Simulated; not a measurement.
# C4O4, LDA: a self-consistent calculation at fixed positions

Program: an electronic-structure code (development build), plane waves with its own PAW datasets. The cell is strained, with displaced atoms. It was generated, and needn't be a real material.

## Input

Lengths are in Å, energies in eV and positions fractional. Keys for the starting density, mixing and convergence are left out.

```yaml
crystal:
  lattice:
    - [5.64730292, 0.12538545, -0.0368834]
    - [0.12538545, 5.62955295, -0.03657544]
    - [-0.0368834, -0.03657544, 5.76553608]
  atoms:
    - { symbol: C, position: [0.96569885, 0.95455335, 0.96122695] }
    - { symbol: C, position: [0.53723527, 0.04035788, 0.45516704] }
    - { symbol: C, position: [0.46524253, 0.54050871, 0.03979096] }
    - { symbol: C, position: [0.04362978, 0.45150358, 0.542228] }
    - { symbol: O, position: [0.06957157, 0.07788959, 0.07186586] }
    - { symbol: O, position: [0.43622679, 0.93528477, 0.57123633] }
    - { symbol: O, position: [0.57712798, 0.43323535, 0.92635761] }
    - { symbol: O, position: [0.92550689, 0.5725234, 0.44909602] }
kpoints:
  mp_grid: { grid: [3, 3, 3], shift: [0.5, 0.0, 0.0] }
magnetization:
  spin_polarized: false
scf:
  occupations: { method: fermi_dirac }
  lower_state_search: "off"
hamiltonian:
  pseudopotentials: { kind: paw }
  xc: lda
basis:
  ecutwfc: 420
```

## Result

- Free energy: -3182.3870 eV per cell, -397.7984 eV per atom (its zero depends on the PAW datasets)
- Energy extrapolated to zero smearing: -3182.3870 eV per cell
- Valence electrons: 40
- k-points at the start of the run: 14
- Spin: not polarised

Electrons near each atom are the smooth valence density's integral over a sphere (radii in Å: C 1.06, O 0.95). The spheres may overlap, only waves up to 11 Å⁻¹ are summed, and the values aren't ionic charges.

| Atom | Electrons |
|---|---|
| C 1 | 4.79 |
| C 2 | 5.00 |
| C 3 | 5.04 |
| C 4 | 5.04 |
| O 5 | 6.00 |
| O 6 | 6.07 |
| O 7 | 6.09 |
| O 8 | 6.09 |

Long-wave Fourier components of the smooth valence density, as its integral over the cell times exp(-iG·r), in electrons:

| h k l | d, Å | Re | Im |
|---|---|---|---|
| 0 0 1 | 5.765 | -0.28 | 0.61 |
| 1 0 0 | 5.643 | -0.09 | 0.41 |
| 0 1 0 | 5.625 | -0.04 | -0.29 |
| 1 1 0 | 4.075 | -0.51 | -5.37 |
| 1 0 -1 | 4.058 | 0.37 | 4.26 |
| 0 1 -1 | 4.051 | 0.22 | -3.99 |
| 1 0 1 | 4.008 | -0.27 | -4.45 |
| 0 1 1 | 4.001 | -0.33 | -5.38 |
| 1 -1 0 | 3.898 | 0.22 | -4.85 |
| 1 1 -1 | 3.356 | 22.5 | -1.16 |
| 1 1 1 | 3.300 | 22.3 | 0.15 |
| 1 -1 -1 | 3.229 | 20.9 | 1.61 |
| 1 -1 1 | 3.229 | 22.0 | -1.38 |
| 0 0 2 | 2.882 | 18.1 | -0.68 |

This state isn't known to be the ground state.
